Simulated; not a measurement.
# Li4H4Rh, PBE with spin-orbit coupling: a self-consistent calculation at fixed positions

Program: an electronic-structure code (development build), plane waves with its own PAW datasets. The cell is strained, with displaced atoms. It was generated, and needn't be a real material.

## Input

Lengths are in Å, energies in eV and positions fractional. Keys for the starting density, mixing and convergence are left out.

```yaml
crystal:
  lattice:
    - [-0.048335, -0.010718, 4.052563]
    - [3.188533, -3.137892, 1.997298]
    - [3.315956, 3.216979, -2.071781]
  atoms:
    - { symbol: Li, position: [0.246936, 0.159998, 0.598981] }
    - { symbol: Li, position: [0.378314, 0.379568, 0.158179] }
    - { symbol: Li, position: [0.76704, 0.849401, 0.367878] }
    - { symbol: Li, position: [0.602247, 0.585193, 0.81979] }
    - { symbol: H, position: [0.349014, 0.772485, 0.379491] }
    - { symbol: H, position: [0.062856, 0.656395, 0.774094] }
    - { symbol: H, position: [0.735087, 0.222631, 0.650121] }
    - { symbol: H, position: [0.937176, 0.354219, 0.230565] }
    - { symbol: Rh, position: [0.998041, 0.966957, 0.995885] }
kpoints:
  mp_grid: { grid: [5, 4, 4], shift: [0.5, 0.0, 0.5] }
magnetization:
  noncollinear: true
  spin_orbit: true
scf:
  occupations: { method: fermi_dirac }
hamiltonian:
  pseudopotentials: { kind: paw_fr }
  xc: pbe
basis:
  ecutwfc: 420
```

## Result

- Free energy: -7289.8428 eV per cell, -809.9825 eV per atom (its zero depends on the PAW datasets)
- Energy extrapolated to zero smearing: -7289.8160 eV per cell
- Valence electrons: 33
- k-points at the start of the run: 40
- Spin: spinor wavefunctions, with every site's spin moment under 0.01 μB

Electrons near each atom are the smooth valence density's integral over a sphere (radii in Å: Li 1.40, H 0.66, Rh 1.40). The spheres may overlap, only waves up to 11 Å⁻¹ are summed, and the values aren't ionic charges.

| Atom | Electrons |
|---|---|
| Li 1 | 2.86 |
| Li 2 | 2.83 |
| Li 3 | 2.87 |
| Li 4 | 2.89 |
| H 5 | 0.63 |
| H 6 | 0.67 |
| H 7 | 0.64 |
| H 8 | 0.62 |
| Rh 9 | 16.21 |

Long-wave Fourier components of the smooth valence density, as its integral over the cell times exp(-iG·r), in electrons:

| h k l | d, Å | Re | Im |
|---|---|---|---|
| 0 0 1 | 4.597 | 11.9 | 0.25 |
| 0 1 0 | 4.485 | 11.7 | 2.42 |
| 1 0 -1 | 3.475 | 10.9 | 0.02 |
| 1 1 -1 | 3.422 | 10.4 | 1.88 |
| 1 0 0 | 3.407 | 9.82 | 0.10 |
| 1 1 0 | 3.403 | 10.1 | 2.61 |
| 0 1 1 | 3.251 | 7.78 | 2.09 |
| 0 1 -1 | 3.171 | 7.72 | 2.41 |
| 1 0 -2 | 2.397 | 12.6 | -1.38 |
| 1 1 -2 | 2.363 | 6.55 | 0.87 |
| 1 -1 -1 | 2.360 | 6.11 | -1.75 |
| 1 1 1 | 2.345 | 12.2 | 3.29 |
| 1 0 1 | 2.330 | 7.18 | 0.18 |
| 1 -1 0 | 2.323 | 12.0 | -1.54 |

This state isn't known to be the ground state.
